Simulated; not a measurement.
# BiSe, a composed functional: a self-consistent calculation at fixed positions

Program: an electronic-structure code (development build), plane waves with its own PAW datasets. The cell matches entry 9008603 of the Crystallography Open Database, at 1.005 times its volume per atom.

## Input

Lengths are in Å, energies in eV and positions fractional. Keys for the starting density, mixing and convergence are left out.

```yaml
crystal:
  lattice:
    - [0.0, 2.99997387, 2.99997387]
    - [2.99997387, 0.0, 2.99997387]
    - [2.99997387, 2.99997387, 0.0]
  atoms:
    - { symbol: Bi, position: [0.0, 0.0, 0.0] }
    - { symbol: Se, position: [0.5, 0.5, 0.5] }
kpoints:
  mp_grid: { grid: [5, 5, 5], shift: [0.0, 0.0, 0.0] }
magnetization:
  spin_polarized: false
scf:
  occupations: { method: gaussian, width: 0.0146 }
  lower_state_search: "off"
hamiltonian:
  pseudopotentials: { kind: paw }
  xc: { exchange: r2scan, correlation: pbe }
basis:
  ecutwfc: 500
```

## Result

- Free energy: -17886.9525 eV per cell, -8943.4762 eV per atom (its zero depends on the PAW datasets)
- Energy extrapolated to zero smearing: -17886.9517 eV per cell
- Valence electrons: 31
- k-points at the start of the run: 10
- Spin: not polarised

Electrons near each atom are the smooth valence density's integral over a sphere (radii in Å: Bi 1.40, Se 1.40). The spheres may overlap, only waves up to 11 Å⁻¹ are summed, and the values aren't ionic charges.

| Atom | Electrons |
|---|---|
| Bi 1 | 12.69 |
| Se 2 | 15.02 |

Long-wave Fourier components of the smooth valence density, as its integral over the cell times exp(-iG·r), in electrons:

| h k l | d, Å | Re | Im |
|---|---|---|---|
| 0 0 1 | 3.464 | -2.83 | 0.00 |
| 0 1 0 | 3.464 | -2.83 | 0.00 |
| 1 0 0 | 3.464 | -2.83 | 0.00 |
| 1 1 1 | 3.464 | -2.83 | 0.00 |
| 0 1 1 | 3.000 | 18.7 | 0.00 |
| 1 0 1 | 3.000 | 18.7 | 0.00 |
| 1 1 0 | 3.000 | 18.7 | 0.00 |
| 1 2 1 | 2.121 | 13.1 | 0.00 |
| 2 1 1 | 2.121 | 13.1 | 0.00 |
| 0 1 -1 | 2.121 | 13.1 | 0.00 |
| 1 0 -1 | 2.121 | 13.1 | 0.00 |
| 1 1 2 | 2.121 | 13.1 | 0.00 |
| 1 -1 0 | 2.121 | 13.1 | 0.00 |
| 0 1 2 | 1.809 | -3.34 | 0.00 |

This state isn't known to be the ground state.
